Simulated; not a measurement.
# SNiO3, LDA: a self-consistent calculation at fixed positions

Program: an electronic-structure code (development build), plane waves with its own PAW datasets. The cell is a known structure type with other elements put in, at an estimated volume. It was generated, and needn't be a real material.

## Input

Lengths are in Å, energies in eV and positions fractional. Keys for the starting density, mixing and convergence are left out.

```yaml
crystal:
  lattice:
    - [3.64278711, 0.0, 0.0]
    - [0.0, 3.64278711, 0.0]
    - [0.0, 0.0, 3.65936277]
  atoms:
    - { symbol: S, position: [0.0, 0.0, 0.0] }
    - { symbol: Ni, position: [0.5, 0.5, 0.49] }
    - { symbol: O, position: [0.5, 0.5, 0.019] }
    - { symbol: O, position: [0.5, 0.0, 0.517] }
    - { symbol: O, position: [0.0, 0.5, 0.517] }
kpoints:
  mp_grid: { grid: [5, 5, 5], shift: [0.5, 0.5, 0.0] }
magnetization:
  spin_polarized: false
scf:
  occupations: { method: fermi_dirac }
  lower_state_search: "off"
hamiltonian:
  pseudopotentials: { kind: paw }
  xc: lda
basis:
  ecutwfc: 420
```

## Result

- Free energy: -8300.1491 eV per cell, -1660.0298 eV per atom (its zero depends on the PAW datasets)
- Energy extrapolated to zero smearing: -8300.0970 eV per cell
- Valence electrons: 42
- k-points at the start of the run: 18
- Spin: not polarised

Electrons near each atom are the smooth valence density's integral over a sphere (radii in Å: S 1.32, Ni 1.38, O 0.95). The spheres may overlap, only waves up to 11 Å⁻¹ are summed, and the values aren't ionic charges.

| Atom | Electrons |
|---|---|
| S 1 | 4.67 |
| Ni 2 | 19.60 |
| O 3 | 5.56 |
| O 4 | 5.54 |
| O 5 | 5.54 |

Long-wave Fourier components of the smooth valence density, as its integral over the cell times exp(-iG·r), in electrons:

| h k l | d, Å | Re | Im |
|---|---|---|---|
| 0 0 1 | 3.659 | -16.1 | -0.46 |
| 0 1 0 | 3.643 | -16.1 | 0.00 |
| 1 0 0 | 3.643 | -16.1 | 0.00 |
| 0 1 1 | 2.582 | 10.2 | 1.26 |
| 0 1 -1 | 2.582 | 10.2 | -1.26 |
| 1 0 1 | 2.582 | 10.2 | 1.26 |
| 1 0 -1 | 2.582 | 10.2 | -1.26 |
| 1 1 0 | 2.576 | 10.2 | 0.00 |
| 1 -1 0 | 2.576 | 10.2 | 0.00 |
| 1 1 1 | 2.106 | -0.49 | -1.75 |
| 1 1 -1 | 2.106 | -0.49 | 1.75 |
| 1 -1 1 | 2.106 | -0.49 | -1.75 |
| 1 -1 -1 | 2.106 | -0.49 | 1.75 |
| 0 0 2 | 1.830 | 17.6 | -0.51 |

This state isn't known to be the ground state.
